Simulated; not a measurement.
# Se4TiZr, r2SCAN: a self-consistent calculation at fixed positions

Program: an electronic-structure code (development build), plane waves with its own PAW datasets. The cell is strained, with displaced atoms. It was generated, and needn't be a real material.

## Input

Lengths are in Å, energies in eV and positions fractional. Keys for the starting density, mixing and convergence are left out.

```yaml
crystal:
  lattice:
    - [6.081924, -0.029907, -0.036015]
    - [-0.017989, 3.661554, 0.012013]
    - [-0.036605, 0.020299, 6.196285]
  atoms:
    - { symbol: Se, position: [0.240791, 0.060893, 0.328952] }
    - { symbol: Se, position: [0.759808, 0.035652, 0.659946] }
    - { symbol: Ti, position: [0.040538, 0.997432, 0.011049] }
    - { symbol: Se, position: [0.271783, 0.495692, 0.826064] }
    - { symbol: Se, position: [0.762257, 0.491947, 0.18801] }
    - { symbol: Zr, position: [0.002386, 0.525774, 0.498093] }
kpoints:
  mp_grid: { grid: [3, 5, 3], shift: [0.5, 0.5, 0.0] }
magnetization:
  spin_polarized: false
scf:
  occupations: { method: fermi_dirac }
  lower_state_search: "off"
hamiltonian:
  pseudopotentials: { kind: paw }
  xc: r2scan
basis:
  ecutwfc: 500
```

## Result

- Free energy: -28619.2734 eV per cell, -4769.8789 eV per atom (its zero depends on the PAW datasets)
- Energy extrapolated to zero smearing: -28619.2682 eV per cell
- Valence electrons: 88
- k-points at the start of the run: 23
- Spin: not polarised

Electrons near each atom are the smooth valence density's integral over a sphere (radii in Å: Se 1.40, Ti 1.40, Zr 1.40). The spheres may overlap, only waves up to 11 Å⁻¹ are summed, and the values aren't ionic charges.

| Atom | Electrons |
|---|---|
| Se 1 | 15.36 |
| Se 2 | 15.20 |
| Ti 3 | 10.85 |
| Se 4 | 15.15 |
| Se 5 | 15.18 |
| Zr 6 | 10.34 |

Long-wave Fourier components of the smooth valence density, as its integral over the cell times exp(-iG·r), in electrons:

| h k l | d, Å | Re | Im |
|---|---|---|---|
| 0 0 1 | 6.196 | -1.98 | -1.87 |
| 1 0 0 | 6.081 | 20.5 | -2.58 |
| 1 0 -1 | 4.366 | -1.62 | -0.75 |
| 1 0 1 | 4.315 | 0.18 | -7.21 |
| 0 1 0 | 3.661 | 0.00 | -6.94 |
| 0 1 1 | 3.161 | -8.57 | 2.16 |
| 1 -1 0 | 3.150 | 4.45 | -1.99 |
| 0 1 -1 | 3.143 | -4.93 | 2.08 |
| 1 1 0 | 3.123 | 1.65 | -0.71 |
| 0 0 2 | 3.098 | -11.8 | -0.37 |
| 2 0 0 | 3.041 | -31.0 | 1.01 |
| 1 -1 -1 | 2.821 | 47.0 | 1.75 |
| 1 -1 1 | 2.795 | -24.9 | -4.27 |
| 1 1 -1 | 2.790 | 48.2 | -8.63 |

This state isn't known to be the ground state.
